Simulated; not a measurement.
# Bi4O10Ge2, r2SCAN: a self-consistent calculation at fixed positions

Program: an electronic-structure code (development build), plane waves with its own PAW datasets. The cell is strained, with displaced atoms. It was generated, and needn't be a real material.

## Input

Lengths are in Å, energies in eV and positions fractional. Keys for the starting density, mixing and convergence are left out.

```yaml
crystal:
  lattice:
    - [-0.108628, 5.570568, 0.08067]
    - [7.569064, -2.940197, -0.1816]
    - [0.096948, -0.078951, -5.498335]
  atoms:
    - { symbol: Bi, position: [0.369364, 0.349466, 0.771239] }
    - { symbol: Bi, position: [0.605132, 0.66752, 0.25007] }
    - { symbol: Bi, position: [0.045236, 0.658246, 0.750659] }
    - { symbol: Bi, position: [0.94727, 0.333878, 0.239794] }
    - { symbol: O, position: [0.585764, 0.990892, 0.467679] }
    - { symbol: O, position: [0.429673, 0.991827, 0.987201] }
    - { symbol: O, position: [0.250752, 0.182427, 0.333503] }
    - { symbol: O, position: [0.732837, 0.796621, 0.831641] }
    - { symbol: O, position: [0.085614, 0.810671, 0.337653] }
    - { symbol: O, position: [0.910418, 0.192115, 0.813209] }
    - { symbol: Ge, position: [0.669695, 0.998619, 0.776129] }
    - { symbol: Ge, position: [0.300079, 0.0011, 0.29702] }
    - { symbol: O, position: [0.735737, 0.490165, 0.52979] }
    - { symbol: O, position: [0.263639, 0.482821, 0.020437] }
    - { symbol: O, position: [0.2378, 0.504792, 0.52306] }
    - { symbol: O, position: [0.778284, 0.497942, 0.018317] }
kpoints:
  mp_grid: { grid: [4, 3, 4], shift: [0.0, 0.5, 0.0] }
magnetization:
  spin_polarized: false
scf:
  occupations: { method: fermi_dirac }
  lower_state_search: "off"
hamiltonian:
  pseudopotentials: { kind: paw }
  xc: r2scan
basis:
  ecutwfc: 500
```

## Result

- Free energy: -63932.4020 eV per cell, -3995.7751 eV per atom (its zero depends on the PAW datasets)
- Energy extrapolated to zero smearing: -63932.4020 eV per cell
- Valence electrons: 148
- k-points at the start of the run: 26
- Spin: not polarised

Electrons near each atom are the smooth valence density's integral over a sphere (radii in Å: Bi 1.40, O 0.95, Ge 1.40). The spheres may overlap, only waves up to 11 Å⁻¹ are summed, and the values aren't ionic charges.

| Atom | Electrons |
|---|---|
| Bi 1 | 12.86 |
| Bi 2 | 12.52 |
| Bi 3 | 12.73 |
| Bi 4 | 12.69 |
| O 5 | 5.83 |
| O 6 | 5.79 |
| O 7 | 5.85 |
| O 8 | 5.70 |
| O 9 | 5.93 |
| O 10 | 5.84 |
| Ge 11 | 15.14 |
| Ge 12 | 15.67 |
| O 13 | 5.70 |
| O 14 | 5.84 |
| O 15 | 5.74 |
| O 16 | 5.74 |

Long-wave Fourier components of the smooth valence density, as the integral over the cell of the density times exp(-iG·r), in electrons:

| h k l | d, Å | Re | Im |
|---|---|---|---|
| 0 1 0 | 7.507 | -5.49 | 0.38 |
| 0 0 1 | 5.494 | 0.15 | 0.59 |
| 1 -1 0 | 5.287 | -6.52 | 2.83 |
| 1 0 0 | 5.153 | -4.81 | -1.22 |
| 0 1 1 | 4.511 | -3.49 | -4.41 |
| 0 1 -1 | 4.360 | -2.81 | 0.94 |
| 1 -1 -1 | 3.886 | 13.6 | 7.69 |
| 1 -2 0 | 3.796 | -28.2 | -0.92 |
| 1 0 -1 | 3.784 | 12.4 | 6.88 |
| 0 2 0 | 3.753 | 19.4 | 2.22 |
| 1 -1 1 | 3.737 | -12.2 | 5.32 |
| 1 0 1 | 3.733 | -14.1 | 5.89 |
| 1 1 0 | 3.651 | -26.6 | -2.13 |
| 1 -2 -1 | 3.192 | 42.4 | 2.31 |

This state isn't known to be the ground state.
